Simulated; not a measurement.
# V2Zr2Ga2, r2SCAN: a self-consistent calculation at fixed positions

Program: an electronic-structure code (development build), plane waves with its own PAW datasets. The cell is a known structure type with other elements put in, at an estimated volume. It was generated, and needn't be a real material.

## Input

Lengths are in Å, energies in eV and positions fractional. Keys for the starting density, mixing and convergence are left out.

```yaml
crystal:
  lattice:
    - [3.756175, 0.0, 0.0]
    - [0.0, 3.756175, 0.0]
    - [0.0, 0.0, 7.331404]
  atoms:
    - { symbol: V, position: [0.0, 0.0, 0.0] }
    - { symbol: V, position: [0.5, 0.5, 0.0] }
    - { symbol: Zr, position: [0.5, 0.0, 0.64] }
    - { symbol: Zr, position: [0.0, 0.5, 0.36] }
    - { symbol: Ga, position: [0.5, 0.0, 0.255] }
    - { symbol: Ga, position: [0.0, 0.5, 0.745] }
kpoints:
  mp_grid: { grid: [5, 5, 3], shift: [0.0, 0.0, 0.5] }
magnetization:
  spin_polarized: false
scf:
  occupations: { method: fermi_dirac }
  lower_state_search: "off"
hamiltonian:
  pseudopotentials: { kind: paw }
  xc: r2scan
basis:
  ecutwfc: 500
```

## Result

- Free energy: -21807.4749 eV per cell, -3634.5792 eV per atom (its zero depends on the PAW datasets)
- Energy extrapolated to zero smearing: -21807.3948 eV per cell
- Valence electrons: 76
- k-points at the start of the run: 12
- Spin: not polarised

Electrons near each atom are the smooth valence density's integral over a sphere (radii in Å: V 1.40, Zr 1.40, Ga 1.40). The spheres may overlap, only waves up to 11 Å⁻¹ are summed, and the values aren't ionic charges.

| Atom | Electrons |
|---|---|
| V 1 | 12.18 |
| V 2 | 12.18 |
| Zr 3 | 9.97 |
| Zr 4 | 9.97 |
| Ga 5 | 12.53 |
| Ga 6 | 12.53 |

Long-wave Fourier components of the smooth valence density, as its integral over the cell times exp(-iG·r), in electrons:

| h k l | d, Å | Re | Im |
|---|---|---|---|
| 0 0 1 | 7.331 | 9.75 | 0.00 |
| 0 0 2 | 3.666 | -3.86 | 0.00 |
| 0 1 1 | 3.343 | 0.00 | -9.11 |
| 0 1 -1 | 3.343 | 0.00 | 9.11 |
| 1 0 1 | 3.343 | 0.00 | 9.11 |
| 1 0 -1 | 3.343 | 0.00 | -9.11 |
| 1 1 0 | 2.656 | -12.0 | 0.00 |
| 1 -1 0 | 2.656 | -12.0 | 0.00 |
| 0 1 2 | 2.623 | 0.00 | -8.53 |
| 0 1 -2 | 2.623 | 0.00 | 8.53 |
| 1 0 2 | 2.623 | 0.00 | 8.53 |
| 1 0 -2 | 2.623 | 0.00 | -8.53 |
| 1 1 1 | 2.497 | 20.5 | 0.00 |
| 1 1 -1 | 2.497 | 20.5 | 0.00 |

This state isn't known to be the ground state.
